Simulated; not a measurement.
# F6CrHg, r2SCAN +U: a self-consistent calculation at fixed positions

Program: an electronic-structure code (development build), plane waves with its own PAW datasets. The cell is strained, with displaced atoms. It was generated, and needn't be a real material.

## Input

Lengths are in Å, energies in eV and positions fractional. Keys for the starting density, mixing and convergence are left out.

```yaml
crystal:
  lattice:
    - [5.071896, 0.097365, 0.055242]
    - [-2.451628, 4.477543, 0.015584]
    - [-0.00499, -2.97122, 4.826814]
  atoms:
    - { symbol: F, position: [0.254262, 0.912244, 0.787073] }
    - { symbol: F, position: [0.849335, 0.050954, 0.733451] }
    - { symbol: F, position: [0.622112, 0.546776, 0.795605] }
    - { symbol: F, position: [0.755395, 0.167629, 0.194777] }
    - { symbol: F, position: [0.105702, 0.814088, 0.192435] }
    - { symbol: F, position: [0.354593, 0.418432, 0.211883] }
    - { symbol: Cr, position: [0.980007, 0.976073, 0.980966] }
    - { symbol: Hg, position: [0.43777, 0.986634, 0.556919] }
kpoints:
  mp_grid: { grid: [4, 5, 4], shift: [0.5, 0.0, 0.5] }
magnetization:
  spin_polarized: true
scf:
  occupations: { method: gaussian, width: 0.0177 }
hamiltonian:
  pseudopotentials: { kind: paw }
  xc: r2scan
  hubbard: { projectors: atomic, sites: [{ species: Cr, l: d, u_eff: 3.92 }] }
basis:
  ecutwfc: 500
```

## Result

- Free energy: -22062.6781 eV per cell, -2757.8348 eV per atom (its zero depends on the PAW datasets)
- Energy extrapolated to zero smearing: -22062.6781 eV per cell
- Valence electrons: 76
- k-points at the start of the run: 40
- Spin: collinear
- Total spin moment of the cell: about 2.0 μB

Electrons near each atom are the smooth valence density's integral over a sphere (radii in Å: F 0.96, Cr 1.40, Hg 1.40). The spheres may overlap, only waves up to 11 Å⁻¹ are summed, and the values aren't ionic charges. The spin moments are the program's own, from other spheres that don't overlap.

| Atom | Electrons | Spin moment, μB |
|---|---|---|
| F 1 | 7.07 | -0.03 |
| F 2 | 6.79 | -0.02 |
| F 3 | 6.75 | -0.04 |
| F 4 | 6.66 | -0.10 |
| F 5 | 6.70 | -0.06 |
| F 6 | 6.69 | -0.07 |
| Cr 7 | 14.45 | 1.92 |
| Hg 8 | 19.23 | -0.05 |

Eigenvalues of the Hubbard occupation matrices (spin up; spin down):

- Cr 7 3d: 0.47 0.49 0.58 0.97 0.97; 0.18 0.18 0.21 0.40 0.41

Long-wave Fourier components of the smooth valence density, as its integral over the cell times exp(-iG·r), in electrons:

| h k l | d, Å | Re | Im |
|---|---|---|---|
| 0 0 1 | 4.854 | 4.74 | 7.35 |
| 1 0 0 | 4.328 | -3.24 | -3.89 |
| 0 1 -1 | 4.297 | 2.10 | -10.8 |
| 1 -1 0 | 4.160 | -0.91 | -7.23 |
| 0 1 0 | 3.874 | 29.9 | 3.11 |
| 1 0 -1 | 3.778 | 25.6 | 10.7 |
| 1 -1 1 | 3.751 | 25.7 | 1.95 |
| 1 0 1 | 2.868 | 14.9 | -0.10 |
| 0 1 -2 | 2.811 | 16.1 | 10.5 |
| 1 -1 -1 | 2.780 | 16.0 | -0.64 |
| 1 1 -1 | 2.635 | 4.92 | 9.96 |
| 1 -2 1 | 2.550 | 5.97 | 0.82 |
| 2 -1 0 | 2.534 | -0.26 | 7.31 |
| 0 1 1 | 2.470 | -7.11 | 9.90 |

This state isn't known to be the ground state.
